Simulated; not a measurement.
# V2Co2Sr3, r2SCAN: a self-consistent calculation at fixed positions

Program: an electronic-structure code (development build), plane waves with its own PAW datasets. The cell is a known structure type with other elements put in, at an estimated volume. It was generated, and needn't be a real material.

## Input

Lengths are in Å, energies in eV and positions fractional. Keys for the starting density, mixing and convergence are left out.

```yaml
crystal:
  lattice:
    - [0.0, 0.0, 4.63555512]
    - [4.18643888, 0.0, 0.0]
    - [2.09321894, 9.28001724, -2.31777756]
  atoms:
    - { symbol: V, position: [0.3584, 0.6416, 0.7168] }
    - { symbol: V, position: [0.6416, 0.3584, 0.2832] }
    - { symbol: Co, position: [0.4351, 0.0649, 0.8702] }
    - { symbol: Co, position: [0.5649, 0.9351, 0.1298] }
    - { symbol: Sr, position: [0.0, 0.5, 0.0] }
    - { symbol: Sr, position: [0.1832, 0.8168, 0.3664] }
    - { symbol: Sr, position: [0.8168, 0.1832, 0.6336] }
kpoints:
  mp_grid: { grid: [4, 5, 2], shift: [0.0, 0.0, 0.5] }
magnetization:
  spin_polarized: false
scf:
  occupations: { method: fermi_dirac }
  lower_state_search: "off"
hamiltonian:
  pseudopotentials: { kind: paw }
  xc: r2scan
basis:
  ecutwfc: 500
```

## Result

- Free energy: -26755.6248 eV per cell, -3822.2321 eV per atom (its zero depends on the PAW datasets)
- Energy extrapolated to zero smearing: -26755.4185 eV per cell
- Valence electrons: 90
- k-points at the start of the run: 20
- Spin: not polarised

Electrons near each atom are the smooth valence density's integral over a sphere (radii in Å: V 1.40, Co 1.39, Sr 1.40). The spheres may overlap, only waves up to 11 Å⁻¹ are summed, and the values aren't ionic charges.

| Atom | Electrons |
|---|---|
| V 1 | 11.90 |
| V 2 | 11.90 |
| Co 3 | 16.49 |
| Co 4 | 16.49 |
| Sr 5 | 7.99 |
| Sr 6 | 8.12 |
| Sr 7 | 8.12 |

Long-wave Fourier components of the smooth valence density, as its integral over the cell times exp(-iG·r), in electrons:

| h k l | d, Å | Re | Im |
|---|---|---|---|
| 0 0 1 | 9.280 | 14.4 | 0.00 |
| 0 0 2 | 4.640 | -15.9 | 0.00 |
| 1 0 0 | 4.497 | -28.1 | 0.00 |
| 1 0 -1 | 4.497 | -28.1 | 0.00 |
| 0 1 0 | 4.084 | 12.7 | 0.00 |
| 0 1 1 | 4.084 | 12.7 | 0.00 |
| 1 0 1 | 3.710 | 2.23 | 0.00 |
| 1 0 -2 | 3.710 | 2.23 | 0.00 |
| 0 1 -1 | 3.467 | 9.59 | 0.00 |
| 0 1 2 | 3.467 | 9.58 | 0.00 |
| 1 1 0 | 3.107 | -4.03 | 0.00 |
| 1 -1 -1 | 3.107 | -4.03 | 0.00 |
| 0 0 3 | 3.093 | 2.60 | 0.00 |
| 1 1 1 | 2.946 | -30.9 | 0.00 |

This state isn't known to be the ground state.
